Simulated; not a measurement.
# Cd2Nd2Cs2Se6, a composed functional: a self-consistent calculation at fixed positions

Program: an electronic-structure code (development build), plane waves with its own PAW datasets. The cell is a known structure type with other elements put in, then strained and with its atoms displaced. It was generated, and needn't be a real material.

## Input

Lengths are in Å, energies in eV and positions fractional. Keys for the starting density, mixing and convergence are left out.

```yaml
crystal:
  lattice:
    - [4.209339, -0.025704, 0.020964]
    - [2.151605, -7.799684, -0.096951]
    - [-0.054339, -0.152505, -11.260854]
  atoms:
    - { symbol: Cd, position: [0.457634, 0.080831, 0.763264] }
    - { symbol: Cd, position: [0.501964, 0.901256, 0.21676] }
    - { symbol: Nd, position: [0.060467, 0.018527, 0.998371] }
    - { symbol: Nd, position: [0.944262, 0.023669, 0.5024] }
    - { symbol: Cs, position: [0.764399, 0.507366, 0.763495] }
    - { symbol: Cs, position: [0.31876, 0.490569, 0.231465] }
    - { symbol: Se, position: [0.351377, 0.280499, 0.931896] }
    - { symbol: Se, position: [0.628079, 0.72211, 0.46589] }
    - { symbol: Se, position: [0.564655, 0.755221, 0.037138] }
    - { symbol: Se, position: [0.309787, 0.239031, 0.536646] }
    - { symbol: Se, position: [0.054896, 0.878613, 0.764314] }
    - { symbol: Se, position: [0.996993, 0.097163, 0.230422] }
kpoints:
  mp_grid: { grid: [5, 3, 2], shift: [0.0, 0.5, 0.0] }
magnetization:
  spin_polarized: false
scf:
  occupations: { method: cold, width: 0.0897 }
  lower_state_search: "off"
hamiltonian:
  pseudopotentials: { kind: paw }
  xc: { exchange: { pbe: 0.84, slater: 0.16 }, correlation: pbe }
basis:
  ecutwfc: 420
```

## Result

- Free energy: -75000.4824 eV per cell, -6250.0402 eV per atom (its zero depends on the PAW datasets)
- Energy extrapolated to zero smearing: -75000.4328 eV per cell
- Valence electrons: 182
- k-points at the start of the run: 16
- Spin: not polarised

Electrons near each atom are the smooth valence density's integral over a sphere (radii in Å: Cd 1.40, Nd 1.40, Cs 1.40, Se 1.40). The spheres may overlap, only waves up to 11 Å⁻¹ are summed, and the values aren't ionic charges.

| Atom | Electrons |
|---|---|
| Cd 1 | 18.86 |
| Cd 2 | 19.03 |
| Nd 3 | 11.68 |
| Nd 4 | 11.53 |
| Cs 5 | 6.71 |
| Cs 6 | 6.69 |
| Se 7 | 15.13 |
| Se 8 | 14.86 |
| Se 9 | 15.24 |
| Se 10 | 15.10 |
| Se 11 | 15.08 |
| Se 12 | 15.27 |

Long-wave Fourier components of the smooth valence density, as its integral over the cell times exp(-iG·r), in electrons:

| h k l | d, Å | Re | Im |
|---|---|---|---|
| 0 0 1 | 11.257 | 9.45 | 3.88 |
| 0 1 0 | 7.784 | 59.9 | 0.38 |
| 0 1 1 | 6.486 | 20.7 | 2.61 |
| 0 1 -1 | 6.322 | -10.7 | 3.11 |
| 0 0 2 | 5.629 | -3.79 | -1.65 |
| 0 1 2 | 4.622 | -13.5 | -8.94 |
| 0 1 -2 | 4.503 | -25.8 | 5.71 |
| 1 1 0 | 4.076 | -22.4 | -18.7 |
| 1 0 0 | 4.051 | -24.2 | -15.9 |
| 0 2 0 | 3.892 | -5.05 | -2.70 |
| 1 1 -1 | 3.836 | 29.0 | 2.93 |
| 1 0 -1 | 3.832 | -17.2 | -11.0 |
| 1 1 1 | 3.829 | -21.5 | -10.9 |
| 1 0 1 | 3.791 | 3.12 | -6.21 |

This state isn't known to be the ground state.
